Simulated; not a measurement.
# BrC4F6, revPBE: a self-consistent calculation at fixed positions

Program: an electronic-structure code (development build), plane waves with its own PAW datasets. The cell is disordered. It was generated, and needn't be a real material.

## Input

Lengths are in Å, energies in eV and positions fractional. Keys for the starting density, mixing and convergence are left out.

```yaml
crystal:
  lattice:
    - [6.054437, -1.030671, 0.518063]
    - [-0.392415, 5.016001, -0.727162]
    - [0.272049, 0.465957, 5.574341]
  atoms:
    - { symbol: Br, position: [0.390866, 0.699543, 0.330413] }
    - { symbol: C, position: [0.930773, 0.018767, 0.804134] }
    - { symbol: C, position: [0.751225, 0.445434, 0.441075] }
    - { symbol: F, position: [0.318799, 0.166846, 0.091252] }
    - { symbol: F, position: [0.244004, 0.165286, 0.496024] }
    - { symbol: C, position: [0.876403, 0.962433, 0.35205] }
    - { symbol: C, position: [0.467018, 0.519162, 0.801489] }
    - { symbol: F, position: [0.173594, 0.753881, 0.92239] }
    - { symbol: F, position: [0.542162, 0.077432, 0.699807] }
    - { symbol: F, position: [0.788883, 0.609479, 0.031629] }
    - { symbol: F, position: [0.025982, 0.363767, 0.117523] }
kpoints:
  mp_grid: { grid: [3, 4, 3], shift: [0.0, 0.0, 0.5] }
magnetization:
  spin_polarized: false
scf:
  occupations: { method: cold, width: 0.05 }
  lower_state_search: "off"
hamiltonian:
  pseudopotentials: { kind: paw }
  xc: revpbe
basis:
  ecutwfc: 420
```

## Result

- Free energy: -8614.5999 eV per cell, -783.1454 eV per atom (its zero depends on the PAW datasets)
- Energy extrapolated to zero smearing: -8614.5978 eV per cell
- Valence electrons: 65
- k-points at the start of the run: 19
- Spin: not polarised

Electrons near each atom are the smooth valence density's integral over a sphere (radii in Å: Br 1.40, C 1.06, F 0.96). The spheres may overlap, only waves up to 11 Å⁻¹ are summed, and the values aren't ionic charges.

| Atom | Electrons |
|---|---|
| Br 1 | 5.60 |
| C 2 | 2.65 |
| C 3 | 2.73 |
| F 4 | 6.43 |
| F 5 | 6.46 |
| C 6 | 2.72 |
| C 7 | 2.65 |
| F 8 | 6.44 |
| F 9 | 6.46 |
| F 10 | 6.46 |
| F 11 | 6.44 |

Long-wave Fourier components of the smooth valence density, as its integral over the cell times exp(-iG·r), in electrons:

| h k l | d, Å | Re | Im |
|---|---|---|---|
| 1 0 0 | 5.930 | 0.10 | -8.63 |
| 0 0 1 | 5.558 | 8.62 | -2.46 |
| 0 1 0 | 4.915 | 1.75 | -4.12 |
| 1 -1 0 | 4.350 | 1.66 | -7.50 |
| 1 0 1 | 4.286 | 6.32 | -7.06 |
| 1 0 -1 | 3.858 | 9.92 | 5.29 |
| 0 1 -1 | 3.749 | -5.97 | -0.95 |
| 1 -1 1 | 3.622 | 0.11 | -9.04 |
| 0 1 1 | 3.618 | -10.2 | 12.6 |
| 1 1 0 | 3.394 | -9.60 | -5.35 |
| 1 -1 -1 | 3.258 | -6.60 | 0.31 |
| 2 0 0 | 2.965 | -5.41 | 4.07 |
| 1 1 1 | 2.943 | -12.0 | 5.04 |
| 2 -1 0 | 2.873 | 0.36 | 3.44 |

This state isn't known to be the ground state.
